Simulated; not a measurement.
# Dy8Li5O6, r2SCAN: a self-consistent calculation at fixed positions

Program: an electronic-structure code (development build), plane waves with its own PAW datasets. The system is an isolated atom, molecule or cluster in a periodic box.

## Input

Lengths are in Å, energies in eV and positions fractional. Keys for the starting density, mixing and convergence are left out.

```yaml
crystal:
  lattice:
    - [16.812084, 0.0, 0.0]
    - [0.0, 16.812084, 0.0]
    - [0.0, 0.0, 16.812084]
  atoms:
    - { symbol: Dy, position: [0.5, 0.315517697, 0.5] }
    - { symbol: Li, position: [0.591955309, 0.407758848, 0.335600255] }
    - { symbol: Dy, position: [0.591955309, 0.592241152, 0.335600255] }
    - { symbol: Dy, position: [0.40612751, 0.5, 0.335600255] }
    - { symbol: O, position: [0.434480975, 0.398534733, 0.417800127] }
    - { symbol: O, position: [0.471646535, 0.583017037, 0.417800127] }
    - { symbol: Li, position: [0.314172202, 0.592241152, 0.5] }
    - { symbol: Li, position: [0.408044691, 0.407758848, 0.664399745] }
    - { symbol: Li, position: [0.5, 0.5, 0.5] }
    - { symbol: Dy, position: [0.314172202, 0.407758848, 0.5] }
    - { symbol: Dy, position: [0.408044691, 0.592241152, 0.664399745] }
    - { symbol: Dy, position: [0.5, 0.684482303, 0.5] }
    - { symbol: O, position: [0.342525667, 0.509224115, 0.582199873] }
    - { symbol: O, position: [0.648087084, 0.490775885, 0.401360153] }
    - { symbol: Li, position: [0.685827798, 0.592241152, 0.5] }
    - { symbol: Dy, position: [0.685827798, 0.407758848, 0.5] }
    - { symbol: Dy, position: [0.59387249, 0.5, 0.664399745] }
    - { symbol: O, position: [0.556131776, 0.416982963, 0.565759898] }
    - { symbol: O, position: [0.537740714, 0.601465267, 0.598639847] }
kpoints:
  mp_grid: { grid: [1, 1, 1], shift: [0.0, 0.0, 0.0] }
magnetization:
  spin_polarized: false
scf:
  occupations: { method: fermi_dirac }
hamiltonian:
  pseudopotentials: { kind: paw }
  xc: r2scan
basis:
  ecutwfc: 500
```

## Result

- Free energy: -89351.5490 eV per cell, -4702.7131 eV per atom (its zero depends on the PAW datasets)
- Energy extrapolated to zero smearing: -89350.1307 eV per cell
- Valence electrons: 211
- k-points at the start of the run: 1
- Spin: not polarised

Electrons near each atom are the smooth valence density's integral over a sphere (radii in Å: Dy 1.40, Li 1.40, O 0.95). The spheres may overlap, only waves up to 11 Å⁻¹ are summed, and the values aren't ionic charges.

| Atom | Electrons |
|---|---|
| Dy 1 | 17.90 |
| Li 2 | 2.58 |
| Dy 3 | 17.86 |
| Dy 4 | 17.89 |
| O 5 | 5.65 |
| O 6 | 5.68 |
| Li 7 | 2.59 |
| Li 8 | 2.37 |
| Li 9 | 2.97 |
| Dy 10 | 17.85 |
| Dy 11 | 17.85 |
| Dy 12 | 17.89 |
| O 13 | 5.64 |
| O 14 | 5.64 |
| Li 15 | 2.36 |
| Dy 16 | 17.85 |
| Dy 17 | 17.90 |
| O 18 | 5.68 |
| O 19 | 5.65 |

Long-wave Fourier components of the smooth valence density, as its integral over the cell times exp(-iG·r), in electrons:

| h k l | d, Å | Re | Im |
|---|---|---|---|
| 0 0 1 | 16.812 | -161 | -0.55 |
| 0 1 0 | 16.812 | -165 | 0.00 |
| 1 0 0 | 16.812 | -160 | -0.21 |
| 0 1 1 | 11.888 | 120 | 9.47 |
| 0 1 -1 | 11.888 | 123 | 8.31 |
| 1 0 1 | 11.888 | 124 | 0.83 |
| 1 0 -1 | 11.888 | 115 | -0.03 |
| 1 1 0 | 11.888 | 121 | -8.00 |
| 1 -1 0 | 11.888 | 122 | 8.29 |
| 1 1 1 | 9.707 | -85.8 | 8.23 |
| 1 1 -1 | 9.707 | -85.7 | -7.76 |
| 1 -1 1 | 9.707 | -88.4 | -9.90 |
| 1 -1 -1 | 9.707 | -83.2 | 8.00 |
| 0 0 2 | 8.406 | 61.4 | 0.71 |

This state isn't known to be the ground state.
